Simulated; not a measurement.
# Sr4Sn2S8, a composed functional: a self-consistent calculation at fixed positions

Program: an electronic-structure code (development build), plane waves with its own PAW datasets. The cell matches entry 1536641 of the Crystallography Open Database, at 1.022 times its volume per atom.

## Input

Lengths are in Å, energies in eV and positions fractional. Keys for the starting density, mixing and convergence are left out.

```yaml
crystal:
  lattice:
    - [-10.048655, 0.0, 0.0]
    - [0.0, -5.192527, 3.64761]
    - [0.0, 5.192527, 3.64761]
  atoms:
    - { symbol: Sr, position: [0.0, 0.20747, 0.20747] }
    - { symbol: Sr, position: [0.5, 0.20747, 0.20747] }
    - { symbol: Sr, position: [0.75, 0.47938, 0.85786] }
    - { symbol: Sr, position: [0.25, 0.85786, 0.47938] }
    - { symbol: Sn, position: [0.75, 0.90394, 0.45694] }
    - { symbol: Sn, position: [0.25, 0.45694, 0.90394] }
    - { symbol: S, position: [0.9438, 0.09856, 0.64564] }
    - { symbol: S, position: [0.0562, 0.64564, 0.09856] }
    - { symbol: S, position: [0.5562, 0.09856, 0.64564] }
    - { symbol: S, position: [0.4438, 0.64564, 0.09856] }
    - { symbol: S, position: [0.75, 0.5092, 0.3848] }
    - { symbol: S, position: [0.25, 0.3848, 0.5092] }
    - { symbol: S, position: [0.75, 0.9522, 0.0936] }
    - { symbol: S, position: [0.25, 0.0936, 0.9522] }
kpoints:
  mp_grid: { grid: [2, 3, 3], shift: [0.5, 0.5, 0.5] }
magnetization:
  spin_polarized: false
scf:
  occupations: { method: fermi_dirac }
  lower_state_search: "off"
hamiltonian:
  pseudopotentials: { kind: paw }
  xc: { exchange: r2scan, correlation: pbe }
total_charge: -2
basis:
  ecutwfc: 500
```

## Result

- Free energy: -33549.3861 eV per cell, -2396.3847 eV per atom (its zero depends on the PAW datasets)
- Energy extrapolated to zero smearing: -33549.2549 eV per cell
- Valence electrons: 118
- k-points at the start of the run: 4
- Spin: not polarised

Electrons near each atom are the smooth valence density's integral over a sphere (radii in Å: Sr 1.40, Sn 1.40, S 1.32). The spheres may overlap, only waves up to 11 Å⁻¹ are summed, and the values aren't ionic charges.

| Atom | Electrons |
|---|---|
| Sr 1 | 8.03 |
| Sr 2 | 8.03 |
| Sr 3 | 8.02 |
| Sr 4 | 8.02 |
| Sn 5 | 12.50 |
| Sn 6 | 12.50 |
| S 7 | 5.44 |
| S 8 | 5.44 |
| S 9 | 5.44 |
| S 10 | 5.44 |
| S 11 | 5.48 |
| S 12 | 5.48 |
| S 13 | 5.52 |
| S 14 | 5.52 |

Long-wave Fourier components of the smooth valence density, as its integral over the cell times exp(-iG·r), in electrons:

| h k l | d, Å | Re | Im |
|---|---|---|---|
| 0 0 1 | 5.970 | 1.93 | -8.63 |
| 0 1 0 | 5.970 | 1.93 | -8.63 |
| 0 1 -1 | 5.192 | -22.6 | 0.00 |
| 1 0 1 | 5.132 | 5.72 | -12.4 |
| 1 0 -1 | 5.132 | -5.72 | -12.4 |
| 1 1 0 | 5.132 | -5.72 | 12.4 |
| 1 -1 0 | 5.132 | 5.72 | 12.4 |
| 2 0 0 | 5.024 | -26.5 | 0.00 |
| 1 1 -1 | 4.613 | -1.27 | 0.00 |
| 1 -1 1 | 4.613 | 1.27 | 0.00 |
| 2 0 1 | 3.844 | 7.61 | -13.6 |
| 2 0 -1 | 3.844 | 7.61 | 13.6 |
| 2 1 0 | 3.844 | 7.61 | -13.6 |
| 2 -1 0 | 3.844 | 7.61 | 13.6 |

This state isn't known to be the ground state.
